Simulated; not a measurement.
# I2Zn2O8H2, a composed functional: a self-consistent calculation at fixed positions

Program: an electronic-structure code (development build), plane waves with its own PAW datasets. The cell is disordered. It was generated, and needn't be a real material.

## Input

Lengths are in Å, energies in eV and positions fractional. Keys for the starting density, mixing and convergence are left out.

```yaml
crystal:
  lattice:
    - [5.101576, 1.350833, -0.09162]
    - [0.609556, 6.527999, -0.313862]
    - [0.539374, -0.695392, 5.407683]
  atoms:
    - { symbol: I, position: [0.826238, 0.084714, 0.516203] }
    - { symbol: I, position: [0.355009, 0.945, 0.162563] }
    - { symbol: Zn, position: [0.144375, 0.47385, 0.176002] }
    - { symbol: Zn, position: [0.913471, 0.830213, 0.924326] }
    - { symbol: O, position: [0.913946, 0.488899, 0.662715] }
    - { symbol: O, position: [0.435343, 0.180263, 0.85288] }
    - { symbol: O, position: [0.310991, 0.306404, 0.547734] }
    - { symbol: O, position: [0.29149, 0.680795, 0.503216] }
    - { symbol: O, position: [0.302025, 0.969553, 0.656911] }
    - { symbol: O, position: [0.882181, 0.295599, 0.93269] }
    - { symbol: O, position: [0.666805, 0.614979, 0.332923] }
    - { symbol: O, position: [0.615888, 0.231347, 0.151009] }
    - { symbol: H, position: [0.549654, 0.419586, 0.434875] }
    - { symbol: H, position: [0.847189, 0.731936, 0.539601] }
kpoints:
  mp_grid: { grid: [4, 3, 4], shift: [0.5, 0.5, 0.5] }
magnetization:
  spin_polarized: false
scf:
  occupations: { method: fermi_dirac }
  lower_state_search: "off"
hamiltonian:
  pseudopotentials: { kind: paw }
  xc: { exchange: { rpw86: 0.29, b88: 0.71 }, correlation: pbe }
basis:
  ecutwfc: 420
```

## Result

- Free energy: -26313.6181 eV per cell, -1879.5441 eV per atom (its zero depends on the PAW datasets)
- Energy extrapolated to zero smearing: -26313.4634 eV per cell
- Valence electrons: 108
- k-points at the start of the run: 24
- Spin: not polarised

Electrons near each atom are the smooth valence density's integral over a sphere (radii in Å: I 1.40, Zn 1.40, O 0.95, H 0.66). The spheres may overlap, only waves up to 11 Å⁻¹ are summed, and the values aren't ionic charges.

| Atom | Electrons |
|---|---|
| I 1 | 14.82 |
| I 2 | 14.84 |
| Zn 3 | 10.77 |
| Zn 4 | 10.84 |
| O 5 | 5.25 |
| O 6 | 5.30 |
| O 7 | 5.28 |
| O 8 | 5.31 |
| O 9 | 5.29 |
| O 10 | 5.24 |
| O 11 | 5.31 |
| O 12 | 5.35 |
| H 13 | 0.40 |
| H 14 | 0.44 |

Long-wave Fourier components of the smooth valence density, as its integral over the cell times exp(-iG·r), in electrons:

| h k l | d, Å | Re | Im |
|---|---|---|---|
| 0 1 0 | 6.046 | 12.7 | -6.05 |
| 0 0 1 | 5.371 | -1.95 | -6.77 |
| 1 0 0 | 4.924 | 4.51 | -3.29 |
| 1 1 0 | 4.737 | -3.96 | 5.70 |
| 0 1 -1 | 4.463 | -2.19 | -2.25 |
| 1 0 1 | 3.847 | -6.17 | 7.25 |
| 0 1 1 | 3.680 | 5.53 | 7.38 |
| 1 1 -1 | 3.633 | -6.98 | 0.10 |
| 1 1 1 | 3.477 | -16.4 | 2.70 |
| 1 0 -1 | 3.445 | 9.73 | -12.3 |
| 1 -1 0 | 3.285 | -13.7 | -2.54 |
| 1 2 0 | 3.122 | 18.8 | -3.64 |
| 1 -1 1 | 3.055 | 1.47 | -6.14 |
| 0 2 0 | 3.023 | 8.01 | 3.15 |

This state isn't known to be the ground state.
